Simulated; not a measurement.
# SmS5C3H3, PBE: a self-consistent calculation at fixed positions

Program: an electronic-structure code (development build), plane waves with its own PAW datasets. The cell is a crystal's, with a point defect. It was generated, and needn't be a real material.

## Input

Lengths are in Å, energies in eV and positions fractional. Keys for the starting density, mixing and convergence are left out.

```yaml
crystal:
  lattice:
    - [6.610548, 3.690217, 1.64691]
    - [-6.411513, 3.392584, 1.539953]
    - [-0.15824, -7.112977, 1.661923]
  atoms:
    - { symbol: Sm, position: [0.844278, 0.843085, 0.84607] }
    - { symbol: S, position: [0.961823, 0.564517, 0.962089] }
    - { symbol: S, position: [0.965993, 0.965222, 0.56639] }
    - { symbol: S, position: [0.564257, 0.962162, 0.960437] }
    - { symbol: S, position: [0.256817, 0.51374, 0.257486] }
    - { symbol: S, position: [0.514086, 0.256262, 0.25602] }
    - { symbol: C, position: [0.232311, 0.692209, 0.229916] }
    - { symbol: C, position: [0.228403, 0.229279, 0.68832] }
    - { symbol: C, position: [0.692836, 0.228906, 0.232169] }
    - { symbol: H, position: [0.473257, 0.9887, 0.475575] }
    - { symbol: H, position: [0.472118, 0.472807, 0.991881] }
    - { symbol: H, position: [0.981369, 0.465397, 0.466084] }
kpoints:
  mp_grid: { grid: [4, 4, 4], shift: [0.5, 0.0, 0.0] }
magnetization:
  spin_polarized: false
scf:
  occupations: { method: fermi_dirac }
  lower_state_search: "off"
hamiltonian:
  pseudopotentials: { kind: paw }
  xc: pbe
basis:
  ecutwfc: 420
```

## Result

- Free energy: -13545.9230 eV per cell, -1128.8269 eV per atom (its zero depends on the PAW datasets)
- Energy extrapolated to zero smearing: -13545.4934 eV per cell
- Valence electrons: 61
- k-points at the start of the run: 32
- Spin: not polarised

Electrons near each atom are the smooth valence density's integral over a sphere (radii in Å: Sm 1.40, S 1.32, C 1.06, H 0.66). The spheres may overlap, only waves up to 11 Å⁻¹ are summed, and the values aren't ionic charges.

| Atom | Electrons |
|---|---|
| Sm 1 | 13.61 |
| S 2 | 5.98 |
| S 3 | 6.03 |
| S 4 | 5.94 |
| S 5 | 6.02 |
| S 6 | 5.85 |
| C 7 | 4.75 |
| C 8 | 4.13 |
| C 9 | 4.63 |
| H 10 | 0.65 |
| H 11 | 0.61 |
| H 12 | 0.66 |

Long-wave Fourier components of the smooth valence density, as its integral over the cell times exp(-iG·r), in electrons:

| h k l | d, Å | Re | Im |
|---|---|---|---|
| 1 -1 0 | 6.505 | 5.76 | -0.04 |
| 1 0 -1 | 6.357 | 10.9 | -4.74 |
| 0 1 -1 | 6.110 | 10.8 | -4.54 |
| 1 0 0 | 4.471 | 5.34 | 5.81 |
| 0 0 1 | 4.434 | 9.27 | 1.55 |
| 0 1 0 | 4.394 | 5.27 | 5.75 |
| 2 -1 -1 | 3.781 | -1.82 | -1.40 |
| 1 -1 -1 | 3.671 | -2.35 | -17.0 |
| 1 -1 1 | 3.657 | -2.10 | 16.8 |
| 1 -2 1 | 3.625 | -1.66 | 1.20 |
| 1 1 -1 | 3.561 | -8.79 | 17.3 |
| 1 1 -2 | 3.548 | 1.79 | -1.74 |
| 2 -2 0 | 3.252 | 16.8 | -0.19 |
| 2 -1 0 | 3.235 | 12.4 | 4.27 |

This state isn't known to be the ground state.
